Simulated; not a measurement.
# V4Ge2Zr, PBE0: a self-consistent calculation at fixed positions

Program: an electronic-structure code (development build), plane waves with its own PAW datasets. The cell is a known structure type with other elements put in, at an estimated volume. It was generated, and needn't be a real material.

## Input

Lengths are in Å, energies in eV and positions fractional. Keys for the starting density, mixing and convergence are left out.

```yaml
crystal:
  lattice:
    - [4.901124, 0.0, 0.0]
    - [-2.450562, 4.244499, 0.0]
    - [-2.450562, 1.414833, 6.291728]
  atoms:
    - { symbol: V, position: [0.787, 0.213, 0.361] }
    - { symbol: V, position: [0.213, 0.787, 0.639] }
    - { symbol: V, position: [0.927, 0.073, 0.781] }
    - { symbol: V, position: [0.073, 0.927, 0.219] }
    - { symbol: Ge, position: [0.635, 0.365, 0.905] }
    - { symbol: Ge, position: [0.365, 0.635, 0.095] }
    - { symbol: Zr, position: [0.5, 0.5, 0.5] }
kpoints:
  mp_grid: { grid: [3, 3, 2], shift: [0, 0, 0] }
magnetization:
  spin_polarized: false
scf:
  occupations: { method: fermi_dirac, width: 0.0153 }
hamiltonian:
  pseudopotentials: { kind: paw }
  xc: pbe0
basis:
  ecutwfc: 420
```

## Result

The hybrid ran on the mesh above. Its free energy and density were then corrected to a 4×4×3 mesh, by adding the change that a PBE run showed between the two meshes.

- Free energy: -24418.9888 eV per cell, -3488.4270 eV per atom (its zero depends on the PAW datasets)
- Valence electrons: 92
- k-points at the start of the run: 8
- Spin: not polarised

Electrons near each atom are the smooth valence density's integral over a sphere (radii in Å: V 1.40, Ge 1.40, Zr 1.40). The spheres may overlap, only waves up to 11 Å⁻¹ are summed, and the values aren't ionic charges.

| Atom | Electrons |
|---|---|
| V 1 | 11.88 |
| V 2 | 11.88 |
| V 3 | 11.84 |
| V 4 | 11.84 |
| Ge 5 | 12.85 |
| Ge 6 | 12.85 |
| Zr 7 | 10.12 |

Long-wave Fourier components of the smooth valence density, as its integral over the cell times exp(-iG·r), in electrons:

| h k l | d, Å | Re | Im |
|---|---|---|---|
| 0 0 1 | 6.292 | 0.43 | 0.00 |
| 0 1 0 | 4.141 | -0.25 | 0.00 |
| 1 0 0 | 4.141 | -0.25 | 0.00 |
| 1 -1 -1 | 4.141 | -0.25 | 0.00 |
| 0 1 1 | 3.871 | -0.73 | 0.00 |
| 1 0 -1 | 3.871 | -0.73 | 0.00 |
| 1 -1 0 | 3.871 | -0.72 | 0.00 |
| 0 1 -1 | 3.156 | -7.41 | 0.00 |
| 1 0 1 | 3.156 | -7.41 | 0.00 |
| 1 -1 -2 | 3.156 | -7.41 | 0.00 |
| 0 0 2 | 3.146 | -5.23 | 0.00 |
| 0 1 2 | 2.821 | 7.04 | 0.00 |
| 1 0 -2 | 2.821 | 7.04 | 0.00 |
| 1 -1 1 | 2.821 | 7.04 | 0.00 |

This state isn't known to be the ground state.
